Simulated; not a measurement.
# S3Dy, r2SCAN: a self-consistent calculation at fixed positions

Program: an electronic-structure code (development build), plane waves with its own PAW datasets. The cell is a known structure type with other elements put in, then strained and with its atoms displaced. It was generated, and needn't be a real material.

## Input

Lengths are in Å, energies in eV and positions fractional. Keys for the starting density, mixing and convergence are left out.

```yaml
crystal:
  lattice:
    - [4.278537, -0.059762, 0.050582]
    - [-0.059762, 4.439299, -0.099405]
    - [0.050582, -0.099405, 4.181532]
  atoms:
    - { symbol: S, position: [0.986352, 0.506511, 0.483851] }
    - { symbol: S, position: [0.452514, 0.965934, 0.483428] }
    - { symbol: S, position: [0.508951, 0.497806, 0.997644] }
    - { symbol: Dy, position: [0.062362, 0.987652, 0.004223] }
kpoints:
  mp_grid: { grid: [4, 4, 4], shift: [0.5, 0.5, 0.5] }
magnetization:
  spin_polarized: false
scf:
  occupations: { method: fermi_dirac }
  lower_state_search: standard
hamiltonian:
  pseudopotentials: { kind: paw }
  xc: r2scan
basis:
  ecutwfc: 500
```

## Result

- Free energy: -13333.7380 eV per cell, -3333.4345 eV per atom (its zero depends on the PAW datasets)
- Energy extrapolated to zero smearing: -13333.5959 eV per cell
- Valence electrons: 38
- k-points at the start of the run: 32
- Spin: not polarised

Electrons near each atom are the smooth valence density's integral over a sphere (radii in Å: S 1.32, Dy 1.40). The spheres may overlap, only waves up to 11 Å⁻¹ are summed, and the values aren't ionic charges.

| Atom | Electrons |
|---|---|
| S 1 | 5.10 |
| S 2 | 5.22 |
| S 3 | 5.10 |
| Dy 4 | 17.77 |

Long-wave Fourier components of the smooth valence density, as its integral over the cell times exp(-iG·r), in electrons:

| h k l | d, Å | Re | Im |
|---|---|---|---|
| 0 1 0 | 4.434 | 11.4 | 2.20 |
| 1 0 0 | 4.277 | 10.3 | -6.57 |
| 0 0 1 | 4.177 | 11.3 | -1.16 |
| 1 -1 0 | 3.120 | 8.76 | -6.75 |
| 0 1 -1 | 3.112 | 10.0 | 0.70 |
| 1 1 0 | 3.038 | 9.66 | -5.53 |
| 1 0 1 | 3.023 | 8.75 | -4.56 |
| 0 1 1 | 2.974 | 9.93 | -0.10 |
| 1 0 -1 | 2.954 | 9.01 | -3.75 |
| 1 -1 1 | 2.561 | 15.2 | -4.64 |
| 1 1 -1 | 2.475 | 15.3 | -2.59 |
| 1 -1 -1 | 2.443 | 14.6 | -4.70 |
| 1 1 1 | 2.440 | 14.7 | -2.41 |
| 0 2 0 | 2.217 | 13.1 | 1.97 |

This state isn't known to be the ground state.
